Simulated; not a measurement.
# F6Cr2, PBE +U: a self-consistent calculation at fixed positions

Program: an electronic-structure code (development build), plane waves with its own PAW datasets. The cell is a known structure type with other elements put in, at an estimated volume. It was generated, and needn't be a real material.

## Input

Lengths are in Å, energies in eV and positions fractional. Keys for the starting density, mixing and convergence are left out.

```yaml
crystal:
  lattice:
    - [5.488728, 0.0, 0.0]
    - [-2.318586, 4.480666, 0.0]
    - [-2.318586, 1.640438, 4.169574]
  atoms:
    - { symbol: F, position: [0.75, 0.62, 0.25], spin: 0.0 }
    - { symbol: F, position: [0.75, 0.88, 0.62], spin: 0.0 }
    - { symbol: F, position: [0.75, 0.25, 0.88], spin: 0.0 }
    - { symbol: F, position: [0.25, 0.38, 0.75], spin: 0.0 }
    - { symbol: F, position: [0.25, 0.12, 0.38], spin: 0.0 }
    - { symbol: F, position: [0.25, 0.75, 0.12], spin: 0.0 }
    - { symbol: Cr, position: [0.0, 0.0, 0.0], spin: 3.0 }
    - { symbol: Cr, position: [0.5, 0.5, 0.5], spin: -3.0 }
kpoints:
  mp_grid: { grid: [4, 4, 4], shift: [0.0, 0.0, 0.0] }
magnetization:
  spin_polarized: true
scf:
  occupations: { method: tetrahedron }
hamiltonian:
  pseudopotentials: { kind: paw }
  xc: pbe
  hubbard:
    projectors: all-electron-ortho-atomic
    sites: [{ species: Cr, l: d, u_eff: 4.21 }]
    double_counting: amf
basis:
  ecutwfc: 420
```

## Result

- Free energy: -11613.6021 eV per cell, -1451.7003 eV per atom (its zero depends on the PAW datasets)
- Valence electrons: 70
- k-points at the start of the run: 36 (the crystal's symmetry wasn't imposed)
- Spin: collinear
- Total spin moment of the cell: about 0.0 μB

Electrons near each atom are the smooth valence density's integral over a sphere (radii in Å: F 0.96, Cr 1.40). The spheres may overlap, only waves up to 11 Å⁻¹ are summed, and the values aren't ionic charges. The spin moments are the program's own, from other spheres that don't overlap.

| Atom | Electrons | Spin moment, μB |
|---|---|---|
| F 1 | 6.72 | 0.00 |
| F 2 | 6.72 | 0.00 |
| F 3 | 6.72 | 0.00 |
| F 4 | 6.72 | 0.00 |
| F 5 | 6.72 | 0.00 |
| F 6 | 6.72 | 0.00 |
| Cr 7 | 13.60 | 0.75 |
| Cr 8 | 13.60 | -0.75 |

Long-wave Fourier components of the smooth valence density, as its integral over the cell times exp(-iG·r), in electrons:

| h k l | d, Å | Re | Im |
|---|---|---|---|
| 0 1 1 | 3.703 | 24.8 | 0.00 |
| 1 0 -1 | 3.703 | 24.8 | 0.00 |
| 1 -1 0 | 3.703 | 24.8 | 0.00 |
| 1 0 1 | 2.726 | 13.3 | 0.00 |
| 1 1 0 | 2.726 | 13.3 | 0.00 |
| 2 -1 -1 | 2.726 | 13.3 | 0.00 |
| 0 1 -1 | 2.522 | 2.25 | 0.00 |
| 1 -1 -2 | 2.522 | 2.25 | 0.00 |
| 1 -2 -1 | 2.522 | 2.25 | 0.00 |
| 2 0 0 | 2.326 | -12.3 | 0.00 |
| 1 -1 1 | 2.217 | -21.7 | 0.00 |
| 0 1 2 | 2.217 | 21.7 | 0.00 |
| 1 1 -1 | 2.217 | 21.7 | 0.00 |
| 0 2 1 | 2.217 | -21.7 | 0.00 |

This state isn't known to be the ground state.
